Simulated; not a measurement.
# Pt6Tb2, r2SCAN: a self-consistent calculation at fixed positions

Program: an electronic-structure code (development build), plane waves with its own PAW datasets. The cell matches entry 1523784 of the Crystallography Open Database, at 1.016 times its volume per atom.

## Input

Lengths are in Å, energies in eV and positions fractional. Keys for the starting density, mixing and convergence are left out.

```yaml
crystal:
  lattice:
    - [4.10394153, 0.0, 0.0]
    - [0.0, 4.10394153, 0.0]
    - [0.0, 0.0, 8.20788307]
  atoms:
    - { symbol: Pt, position: [0.0, 0.5, 0.25] }
    - { symbol: Pt, position: [0.0, 0.5, 0.75] }
    - { symbol: Pt, position: [0.5, 0.0, 0.25] }
    - { symbol: Pt, position: [0.5, 0.0, 0.75] }
    - { symbol: Pt, position: [0.5, 0.5, 0.0] }
    - { symbol: Pt, position: [0.5, 0.5, 0.5] }
    - { symbol: Tb, position: [0.0, 0.0, 0.0], spin: 6.0 }
    - { symbol: Tb, position: [0.0, 0.0, 0.5], spin: 6.0 }
kpoints:
  mp_grid: { grid: [5, 5, 3], shift: [0.0, 0.0, 0.0] }
magnetization:
  spin_polarized: true
scf:
  occupations: { method: cold, width: 0.0151 }
hamiltonian:
  pseudopotentials: { kind: paw }
  xc: r2scan
basis:
  ecutwfc: 500
```

## Result

- Free energy: -95143.0471 eV per cell, -11892.8809 eV per atom (its zero depends on the PAW datasets)
- Energy extrapolated to zero smearing: -95143.0470 eV per cell
- Valence electrons: 146
- k-points at the start of the run: 38 (the crystal's symmetry wasn't imposed)
- Spin: collinear
- Total spin moment of the cell: about 12.3 μB

Electrons near each atom are the smooth valence density's integral over a sphere (radii in Å: Pt 1.40, Tb 1.40). The spheres may overlap, only waves up to 11 Å⁻¹ are summed, and the values aren't ionic charges. The spin moments are the program's own, from other spheres that don't overlap.

| Atom | Electrons | Spin moment, μB |
|---|---|---|
| Pt 1 | 17.05 | 0.01 |
| Pt 2 | 17.05 | 0.01 |
| Pt 3 | 17.05 | 0.00 |
| Pt 4 | 17.05 | 0.00 |
| Pt 5 | 17.05 | 0.01 |
| Pt 6 | 17.05 | 0.01 |
| Tb 7 | 16.92 | 6.09 |
| Tb 8 | 16.92 | 6.09 |

Long-wave Fourier components of the smooth valence density, as its integral over the cell times exp(-iG·r), in electrons:

| h k l | d, Å | Re | Im |
|---|---|---|---|
| 0 0 2 | 4.104 | 0.88 | 0.00 |
| 0 1 0 | 4.104 | 0.86 | 0.00 |
| 1 0 0 | 4.104 | 0.85 | 0.00 |
| 0 1 2 | 2.902 | 1.21 | 0.00 |
| 0 1 -2 | 2.902 | 1.21 | 0.00 |
| 1 0 2 | 2.902 | 1.22 | 0.00 |
| 1 0 -2 | 2.902 | 1.22 | 0.00 |
| 1 1 0 | 2.902 | 1.20 | 0.00 |
| 1 -1 0 | 2.902 | 1.20 | 0.00 |
| 1 1 2 | 2.369 | 68.3 | 0.00 |
| 1 1 -2 | 2.369 | 68.3 | 0.00 |
| 1 -1 2 | 2.369 | 68.3 | 0.00 |
| 1 -1 -2 | 2.369 | 68.3 | 0.00 |
| 0 0 4 | 2.052 | 55.6 | 0.00 |

This state isn't known to be the ground state. An open f shell has many self-consistent states, and a run often ends in a higher one.
